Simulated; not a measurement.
# Sc2N2, r2SCAN: a self-consistent calculation at fixed positions

Program: an electronic-structure code (development build), plane waves with its own PAW datasets. The system is an isolated atom, molecule or cluster in a periodic box.

## Input

Lengths are in Å, energies in eV and positions fractional. Keys for the starting density, mixing and convergence are left out.

```yaml
crystal:
  lattice:
    - [14.165651, 0.0, 0.0]
    - [0.0, 14.548848, 0.0]
    - [0.0, 0.0, 12.692364]
  atoms:
    - { symbol: Sc, position: [0.554461824, 0.498284697, 0.505327757] }
    - { symbol: "N", position: [0.618913931, 0.628951205, 0.425321273] }
    - { symbol: "N", position: [0.48796136, 0.385059733, 0.574678727] }
    - { symbol: Sc, position: [0.381086069, 0.371048795, 0.458079922] }
kpoints:
  mp_grid: { grid: [1, 1, 1], shift: [0.0, 0.0, 0.0] }
magnetization:
  spin_polarized: false
scf:
  occupations: { method: fermi_dirac }
  lower_state_search: "off"
hamiltonian:
  pseudopotentials: { kind: paw }
  xc: r2scan
total_charge: 1
basis:
  ecutwfc: 500
```

## Result

- Free energy: -5036.3476 eV per cell, -1259.0869 eV per atom (its zero depends on the PAW datasets)
- Energy extrapolated to zero smearing: -5036.1278 eV per cell
- Valence electrons: 31
- k-points at the start of the run: 1
- Spin: not polarised

Electrons near each atom are the smooth valence density's integral over a sphere (radii in Å: Sc 1.40, N 1.02). The spheres may overlap, only waves up to 11 Å⁻¹ are summed, and the values aren't ionic charges.

| Atom | Electrons |
|---|---|
| Sc 1 | 9.35 |
| N 2 | 4.23 |
| N 3 | 4.56 |
| Sc 4 | 9.36 |

Long-wave Fourier components of the smooth valence density, as its integral over the cell times exp(-iG·r), in electrons:

| h k l | d, Å | Re | Im |
|---|---|---|---|
| 0 1 0 | 14.549 | -24.3 | -6.92 |
| 1 0 0 | 14.166 | -25.8 | -0.18 |
| 0 0 1 | 12.692 | -28.6 | -2.15 |
| 1 1 0 | 10.149 | 13.2 | 5.24 |
| 1 -1 0 | 10.149 | 28.0 | -6.77 |
| 0 1 1 | 9.564 | 24.2 | 7.80 |
| 0 1 -1 | 9.564 | 20.9 | 5.26 |
| 1 0 1 | 9.453 | 23.9 | 1.16 |
| 1 0 -1 | 9.453 | 23.8 | -0.58 |
| 1 1 1 | 7.927 | -14.0 | -3.20 |
| 1 1 -1 | 7.927 | -10.8 | -6.64 |
| 1 -1 1 | 7.927 | -24.3 | 3.73 |
| 1 -1 -1 | 7.927 | -27.4 | 8.82 |
| 0 2 0 | 7.274 | 9.22 | 9.53 |

This state isn't known to be the ground state.
